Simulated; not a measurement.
# Sb2Mn2Eu, a composed functional: a self-consistent calculation at fixed positions

Program: an electronic-structure code (development build), plane waves with its own PAW datasets. The cell is strained, with displaced atoms. It was generated, and needn't be a real material.

## Input

Lengths are in Å, energies in eV and positions fractional. Keys for the starting density, mixing and convergence are left out.

```yaml
crystal:
  lattice:
    - [4.421345, -0.020467, 0.001121]
    - [-2.228397, 3.891668, -0.052215]
    - [0.00188, -0.099975, 7.588064]
  atoms:
    - { symbol: Sb, position: [0.330391, 0.699421, 0.226732] }
    - { symbol: Sb, position: [0.633779, 0.349184, 0.777961] }
    - { symbol: Mn, position: [0.37591, 0.684623, 0.592059], spin: 4.5 }
    - { symbol: Mn, position: [0.64903, 0.330701, 0.397428], spin: 4.5 }
    - { symbol: Eu, position: [0.0003, 0.016105, 0.98604], spin: 7.0 }
kpoints:
  mp_grid: { grid: [3, 3, 1], shift: [0, 0, 0] }
magnetization:
  spin_polarized: true
scf:
  occupations: { method: fermi_dirac }
hamiltonian:
  pseudopotentials: { kind: paw }
  xc: { exchange: pbesol, correlation: pbesol, exx: { coeff: 0.066 } }
basis:
  ecutwfc: 420
```

## Result

The hybrid ran on the mesh above. Its free energy and density were then corrected to a 5×5×3 mesh, by adding the change that a PBEsol run showed between the two meshes.

- Free energy: -29243.8453 eV per cell, -5848.7691 eV per atom (its zero depends on the PAW datasets)
- Valence electrons: 77
- k-points at the start of the run: 5
- Spin: collinear
- Total spin moment of the cell: about 7.0 μB

Electrons near each atom are the smooth valence density's integral over a sphere (radii in Å: Sb 1.40, Mn 1.40, Eu 1.40). The spheres may overlap, only waves up to 11 Å⁻¹ are summed, and the values aren't ionic charges. The spin moments are the program's own, from other spheres that don't overlap.

| Atom | Electrons | Spin moment, μB |
|---|---|---|
| Sb 1 | 13.28 | -0.03 |
| Sb 2 | 13.32 | -0.03 |
| Mn 3 | 13.94 | -4.05 |
| Mn 4 | 13.91 | 4.11 |
| Eu 5 | 14.91 | 6.72 |

Long-wave Fourier components of the smooth valence density, as its integral over the cell times exp(-iG·r), in electrons:

| h k l | d, Å | Re | Im |
|---|---|---|---|
| 0 0 1 | 7.586 | -3.33 | 0.54 |
| 0 1 0 | 3.880 | -8.30 | 0.81 |
| 1 -1 0 | 3.857 | -6.99 | -1.18 |
| 1 0 0 | 3.826 | -15.8 | -0.23 |
| 0 0 2 | 3.793 | -0.72 | 3.16 |
| 0 1 -1 | 3.492 | 11.4 | -1.03 |
| 1 -1 1 | 3.457 | 21.4 | 5.97 |
| 1 0 -1 | 3.434 | 27.0 | 0.59 |
| 1 -1 -1 | 3.420 | 11.5 | -6.27 |
| 0 1 1 | 3.418 | 23.1 | -2.77 |
| 1 0 1 | 3.399 | 14.6 | -1.76 |
| 0 1 -2 | 2.749 | -8.17 | -0.56 |
| 1 -1 2 | 2.723 | 34.1 | 5.63 |
| 1 0 -2 | 2.711 | 31.0 | -1.07 |

This state isn't known to be the ground state.
